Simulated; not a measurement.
# Os2P4, a composed functional: a self-consistent calculation at fixed positions

Program: an electronic-structure code (development build), plane waves with its own PAW datasets. The cell is a slab in vacuum. It was generated, and needn't be a real material.

## Input

Lengths are in Å, energies in eV and positions fractional. Keys for the starting density, mixing and convergence are left out.

```yaml
crystal:
  lattice:
    - [5.023419, 0.0, 0.0]
    - [0.007871, 5.8577, 0.0]
    - [0.0, 0.0, 10.0946]
  atoms:
    - { symbol: Os, position: [0.011154, 0.957171, 0.213115] }
    - { symbol: Os, position: [0.496341, 0.522473, 0.073813] }
    - { symbol: P, position: [0.212378, 0.359596, 0.20982] }
    - { symbol: P, position: [0.869055, 0.637365, 0.213197] }
    - { symbol: P, position: [0.651419, 0.061391, 0.064831] }
    - { symbol: P, position: [0.332956, 0.88248, 0.066714] }
kpoints:
  mp_grid: { grid: [4, 3, 1], shift: [0.5, 0.5, 0.0] }
magnetization:
  spin_polarized: false
scf:
  occupations: { method: fermi_dirac }
  lower_state_search: "off"
hamiltonian:
  pseudopotentials: { kind: paw }
  xc: { exchange: { pbe: 0.57, rpbe: 0.43 }, correlation: pbe }
basis:
  ecutwfc: 420
```

## Result

- Free energy: -25803.2909 eV per cell, -4300.5485 eV per atom (its zero depends on the PAW datasets)
- Energy extrapolated to zero smearing: -25803.2155 eV per cell
- Valence electrons: 52
- k-points at the start of the run: 6
- Spin: not polarised

Electrons near each atom are the smooth valence density's integral over a sphere (radii in Å: Os 1.40, P 1.39). The spheres may overlap, only waves up to 11 Å⁻¹ are summed, and the values aren't ionic charges.

| Atom | Electrons |
|---|---|
| Os 1 | 15.26 |
| Os 2 | 14.94 |
| P 3 | 4.67 |
| P 4 | 5.24 |
| P 5 | 4.84 |
| P 6 | 5.40 |

Long-wave Fourier components of the smooth valence density, as the integral over the cell of the density times exp(-iG·r), in electrons:

| h k l | d, Å | Re | Im |
|---|---|---|---|
| 0 0 1 | 10.095 | 27.5 | -34.0 |
| 0 1 0 | 5.858 | 1.16 | 6.61 |
| 0 1 1 | 5.066 | 0.41 | -1.06 |
| 0 1 -1 | 5.066 | -8.88 | 7.59 |
| 0 0 2 | 5.047 | -5.27 | -24.6 |
| 1 0 0 | 5.023 | -0.62 | -2.22 |
| 1 0 1 | 4.497 | -12.3 | -8.58 |
| 1 0 -1 | 4.497 | -8.73 | 6.90 |
| 0 1 2 | 3.824 | -6.91 | 1.04 |
| 0 1 -2 | 3.824 | -13.3 | -3.70 |
| 1 1 0 | 3.816 | 16.9 | 2.26 |
| 1 -1 0 | 3.811 | 18.5 | -1.73 |
| 1 1 1 | 3.569 | 13.4 | -10.7 |
| 1 1 -1 | 3.569 | 8.15 | 10.1 |

This state isn't known to be the ground state.
